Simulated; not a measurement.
# Ta2S6Ag2, a composed functional: a self-consistent calculation at fixed positions

Program: an electronic-structure code (development build), plane waves with its own PAW datasets. The cell is strained, with displaced atoms. It was generated, and needn't be a real material.

## Input

Lengths are in Å, energies in eV and positions fractional. Keys for the starting density, mixing and convergence are left out.

```yaml
crystal:
  lattice:
    - [3.353448, 0.006214, -0.006956]
    - [1.663781, -7.099506, -0.040029]
    - [0.015968, -0.040285, -7.611754]
  atoms:
    - { symbol: Ta, position: [0.316172, 0.480243, 0.741023] }
    - { symbol: Ta, position: [0.758955, 0.53547, 0.255773] }
    - { symbol: S, position: [0.891485, 0.207529, 0.748829] }
    - { symbol: S, position: [0.131764, 0.76122, 0.264256] }
    - { symbol: Ag, position: [0.017962, 0.009772, 0.485228] }
    - { symbol: Ag, position: [0.035768, 0.981315, 0.003785] }
    - { symbol: S, position: [0.69711, 0.652057, 0.572914] }
    - { symbol: S, position: [0.332272, 0.311133, 0.073431] }
    - { symbol: S, position: [0.341803, 0.368389, 0.414606] }
    - { symbol: S, position: [0.680014, 0.633146, 0.954912] }
kpoints:
  mp_grid: { grid: [6, 3, 3], shift: [0.0, 0.0, 0.0] }
magnetization:
  spin_polarized: false
scf:
  occupations: { method: fermi_dirac }
  lower_state_search: "off"
hamiltonian:
  pseudopotentials: { kind: paw }
  xc:
    exchange: { pbe: { weight: 1.0, kappa: 0.461, mu: 0.2508 } }
    correlation: { pbe: { weight: 1.0, beta: 0.0778 } }
basis:
  ecutwfc: 420
```

## Result

- Free energy: -40505.1664 eV per cell, -4050.5166 eV per atom (its zero depends on the PAW datasets)
- Energy extrapolated to zero smearing: -40505.1488 eV per cell
- Valence electrons: 100
- k-points at the start of the run: 28
- Spin: not polarised

Electrons near each atom are the smooth valence density's integral over a sphere (radii in Å: Ta 1.40, S 1.32, Ag 1.40). The spheres may overlap, only waves up to 11 Å⁻¹ are summed, and the values aren't ionic charges.

| Atom | Electrons |
|---|---|
| Ta 1 | 11.28 |
| Ta 2 | 11.67 |
| S 3 | 5.43 |
| S 4 | 5.72 |
| Ag 5 | 17.99 |
| Ag 6 | 17.97 |
| S 7 | 5.56 |
| S 8 | 5.27 |
| S 9 | 5.60 |
| S 10 | 5.51 |

Long-wave Fourier components of the smooth valence density, as its integral over the cell times exp(-iG·r), in electrons:

| h k l | d, Å | Re | Im |
|---|---|---|---|
| 0 0 1 | 7.611 | -0.95 | -3.29 |
| 0 1 0 | 7.102 | 2.55 | 1.68 |
| 0 1 1 | 5.220 | 7.55 | 0.72 |
| 0 1 -1 | 5.166 | -4.70 | 2.36 |
| 0 0 2 | 3.806 | 14.5 | 1.60 |
| 0 2 0 | 3.551 | 31.8 | -1.95 |
| 0 1 2 | 3.369 | 35.6 | 2.20 |
| 0 1 -2 | 3.340 | 35.6 | -0.88 |
| 1 0 0 | 3.266 | 22.8 | -3.69 |
| 1 1 0 | 3.261 | 25.8 | -3.62 |
| 0 2 1 | 3.231 | -0.25 | 3.51 |
| 0 2 -1 | 3.205 | -3.02 | 3.89 |
| 1 1 1 | 3.005 | -6.30 | 2.18 |
| 1 0 1 | 3.003 | 4.33 | -4.85 |

This state isn't known to be the ground state.
